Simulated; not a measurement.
# Ba2Eu2Sn2, PBE: a self-consistent calculation at fixed positions

Program: an electronic-structure code (development build), plane waves with its own PAW datasets. The cell is a known structure type with other elements put in, then strained and with its atoms displaced. It was generated, and needn't be a real material.

## Input

Lengths are in Å, energies in eV and positions fractional. Keys for the starting density, mixing and convergence are left out.

```yaml
crystal:
  lattice:
    - [5.241464, 0.008291, 0.000256]
    - [0.008291, 5.12191, -0.031114]
    - [0.000427, -0.05179, 8.609408]
  atoms:
    - { symbol: Ba, position: [0.772841, 0.222507, 0.4735] }
    - { symbol: Ba, position: [0.244948, 0.748604, 0.466901] }
    - { symbol: Eu, position: [0.251396, 0.249922, 0.223791] }
    - { symbol: Eu, position: [0.782483, 0.79711, 0.809614] }
    - { symbol: Sn, position: [0.290921, 0.236966, 0.687388] }
    - { symbol: Sn, position: [0.728674, 0.751007, 0.306702] }
kpoints:
  mp_grid: { grid: [4, 4, 2], shift: [0.5, 0.0, 0.5] }
magnetization:
  spin_polarized: false
scf:
  occupations: { method: fermi_dirac, width: 0.0368 }
  lower_state_search: "off"
hamiltonian:
  pseudopotentials: { kind: paw }
  xc: pbe
basis:
  ecutwfc: 420
```

## Result

- Free energy: -41464.1390 eV per cell, -6910.6898 eV per atom (its zero depends on the PAW datasets)
- Energy extrapolated to zero smearing: -41464.0369 eV per cell
- Valence electrons: 82
- k-points at the start of the run: 16
- Spin: not polarised

Electrons near each atom are the smooth valence density's integral over a sphere (radii in Å: Ba 1.40, Eu 1.40, Sn 1.40). The spheres may overlap, only waves up to 11 Å⁻¹ are summed, and the values aren't ionic charges.

| Atom | Electrons |
|---|---|
| Ba 1 | 7.64 |
| Ba 2 | 7.64 |
| Eu 3 | 14.77 |
| Eu 4 | 14.65 |
| Sn 5 | 12.31 |
| Sn 6 | 12.49 |

Long-wave Fourier components of the smooth valence density, as its integral over the cell times exp(-iG·r), in electrons:

| h k l | d, Å | Re | Im |
|---|---|---|---|
| 0 0 1 | 8.609 | -18.3 | -4.28 |
| 1 0 0 | 5.241 | -0.70 | -0.11 |
| 0 1 0 | 5.122 | 6.01 | -0.48 |
| 1 0 1 | 4.477 | -3.05 | 3.88 |
| 1 0 -1 | 4.477 | 5.95 | 1.63 |
| 0 1 -1 | 4.425 | 3.33 | -1.34 |
| 0 1 1 | 4.378 | -3.30 | 6.64 |
| 0 0 2 | 4.304 | -25.9 | 8.04 |
| 1 1 0 | 3.669 | -30.5 | 6.25 |
| 1 -1 0 | 3.657 | 31.6 | 0.45 |
| 1 1 -1 | 3.386 | 0.43 | 0.92 |
| 1 -1 1 | 3.377 | 10.2 | 0.19 |
| 1 1 1 | 3.365 | -13.7 | 1.85 |
| 1 -1 -1 | 3.356 | 3.91 | -0.47 |

This state isn't known to be the ground state.
